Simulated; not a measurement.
# Ag2AsKO4, PBE: a self-consistent calculation at fixed positions

Program: an electronic-structure code (development build), plane waves with its own PAW datasets. The cell is disordered. It was generated, and needn't be a real material.

## Input

Lengths are in Å, energies in eV and positions fractional. Keys for the starting density, mixing and convergence are left out.

```yaml
crystal:
  lattice:
    - [5.173024, 0.767231, -0.28121]
    - [-0.041692, 5.703677, -0.071509]
    - [0.055434, -0.52472, 4.750565]
  atoms:
    - { symbol: Ag, position: [0.471206, 0.029754, 0.348138] }
    - { symbol: Ag, position: [0.122147, 0.182555, 0.80934] }
    - { symbol: As, position: [0.758918, 0.886693, 0.875322] }
    - { symbol: K, position: [0.785986, 0.489827, 0.32919] }
    - { symbol: O, position: [0.584742, 0.308631, 0.781654] }
    - { symbol: O, position: [0.302596, 0.433203, 0.510453] }
    - { symbol: O, position: [0.296637, 0.761421, 0.620215] }
    - { symbol: O, position: [0.021798, 0.017627, 0.227844] }
kpoints:
  mp_grid: { grid: [4, 3, 4], shift: [0.0, 0.0, 0.5] }
magnetization:
  spin_polarized: false
scf:
  occupations: { method: fermi_dirac }
  lower_state_search: "off"
hamiltonian:
  pseudopotentials: { kind: paw }
  xc: pbe
basis:
  ecutwfc: 420
```

## Result

- Free energy: -23833.0297 eV per cell, -2979.1287 eV per atom (its zero depends on the PAW datasets)
- Energy extrapolated to zero smearing: -23832.9279 eV per cell
- Valence electrons: 86
- k-points at the start of the run: 24
- Spin: not polarised

Electrons near each atom are the smooth valence density's integral over a sphere (radii in Å: Ag 1.40, As 1.40, K 1.40, O 0.95). The spheres may overlap, only waves up to 11 Å⁻¹ are summed, and the values aren't ionic charges.

| Atom | Electrons |
|---|---|
| Ag 1 | 17.88 |
| Ag 2 | 17.82 |
| As 3 | 13.55 |
| K 4 | 7.87 |
| O 5 | 5.31 |
| O 6 | 5.30 |
| O 7 | 5.29 |
| O 8 | 5.38 |

Long-wave Fourier components of the smooth valence density, as its integral over the cell times exp(-iG·r), in electrons:

| h k l | d, Å | Re | Im |
|---|---|---|---|
| 0 1 0 | 5.610 | 24.6 | -12.7 |
| 1 0 0 | 5.181 | -4.61 | -2.98 |
| 0 0 1 | 4.740 | -5.27 | 8.42 |
| 1 1 0 | 4.089 | -14.7 | -5.85 |
| 0 1 -1 | 3.846 | 2.16 | 1.01 |
| 1 -1 0 | 3.575 | 8.47 | 2.18 |
| 1 0 -1 | 3.572 | 9.12 | 1.05 |
| 0 1 1 | 3.430 | 12.1 | -1.96 |
| 1 0 1 | 3.427 | 17.9 | 20.7 |
| 1 1 -1 | 3.293 | 2.49 | -4.14 |
| 1 1 1 | 2.931 | -1.08 | 5.36 |
| 1 -1 1 | 2.918 | 3.19 | 25.2 |
| 0 2 0 | 2.805 | 8.82 | 2.29 |
| 1 -1 -1 | 2.794 | 29.6 | -11.3 |

This state isn't known to be the ground state.
